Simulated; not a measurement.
# Mg2Ge2Pt, a composed functional: a self-consistent calculation at fixed positions

Program: an electronic-structure code (development build), plane waves with its own PAW datasets. The cell is a known structure type with other elements put in, then strained and with its atoms displaced. It was generated, and needn't be a real material.

## Input

Lengths are in Å, energies in eV and positions fractional. Keys for the starting density, mixing and convergence are left out.

```yaml
crystal:
  lattice:
    - [-0.028938, 4.26279, 0.009377]
    - [4.304194, -0.028938, 0.106453]
    - [2.008494, 2.105551, -5.271328]
  atoms:
    - { symbol: Mg, position: [0.768775, 0.238802, 0.508382] }
    - { symbol: Mg, position: [0.28941, 0.761734, 0.484871] }
    - { symbol: Ge, position: [0.361452, 0.397448, 0.24593] }
    - { symbol: Ge, position: [0.602865, 0.615205, 0.772588] }
    - { symbol: Pt, position: [0.035045, 0.998516, 0.984642] }
kpoints:
  mp_grid: { grid: [5, 5, 4], shift: [0.5, 0.0, 0.0] }
magnetization:
  spin_polarized: false
scf:
  occupations: { method: fermi_dirac }
  lower_state_search: "off"
hamiltonian:
  pseudopotentials: { kind: paw }
  xc: { exchange: r2scan, correlation: pbesol }
basis:
  ecutwfc: 500
```

## Result

- Free energy: -25021.5858 eV per cell, -5004.3172 eV per atom (its zero depends on the PAW datasets)
- Energy extrapolated to zero smearing: -25021.5473 eV per cell
- Valence electrons: 66
- k-points at the start of the run: 51
- Spin: not polarised

Electrons near each atom are the smooth valence density's integral over a sphere (radii in Å: Mg 1.40, Ge 1.40, Pt 1.40). The spheres may overlap, only waves up to 11 Å⁻¹ are summed, and the values aren't ionic charges.

| Atom | Electrons |
|---|---|
| Mg 1 | 9.19 |
| Mg 2 | 9.19 |
| Ge 3 | 13.13 |
| Ge 4 | 13.04 |
| Pt 5 | 16.65 |

Long-wave Fourier components of the smooth valence density, as its integral over the cell times exp(-iG·r), in electrons:

| h k l | d, Å | Re | Im |
|---|---|---|---|
| 0 0 1 | 5.324 | -0.03 | 0.96 |
| 0 1 0 | 4.057 | -2.65 | 0.78 |
| 1 0 0 | 3.964 | -3.94 | -4.59 |
| 1 0 1 | 3.951 | -3.38 | -2.49 |
| 0 1 1 | 3.921 | -1.98 | 2.96 |
| 1 -1 0 | 3.048 | 16.0 | 2.99 |
| 1 1 1 | 3.007 | 16.3 | 1.33 |
| 0 1 -1 | 2.806 | 18.8 | -0.70 |
| 1 0 -1 | 2.734 | 22.6 | -1.51 |
| 1 0 2 | 2.721 | 22.1 | -0.39 |
| 1 -1 1 | 2.682 | 25.6 | -3.20 |
| 0 1 2 | 2.674 | 20.3 | 0.06 |
| 0 0 2 | 2.662 | 5.09 | 4.53 |
| 1 1 0 | 2.661 | 24.7 | -4.32 |

This state isn't known to be the ground state.
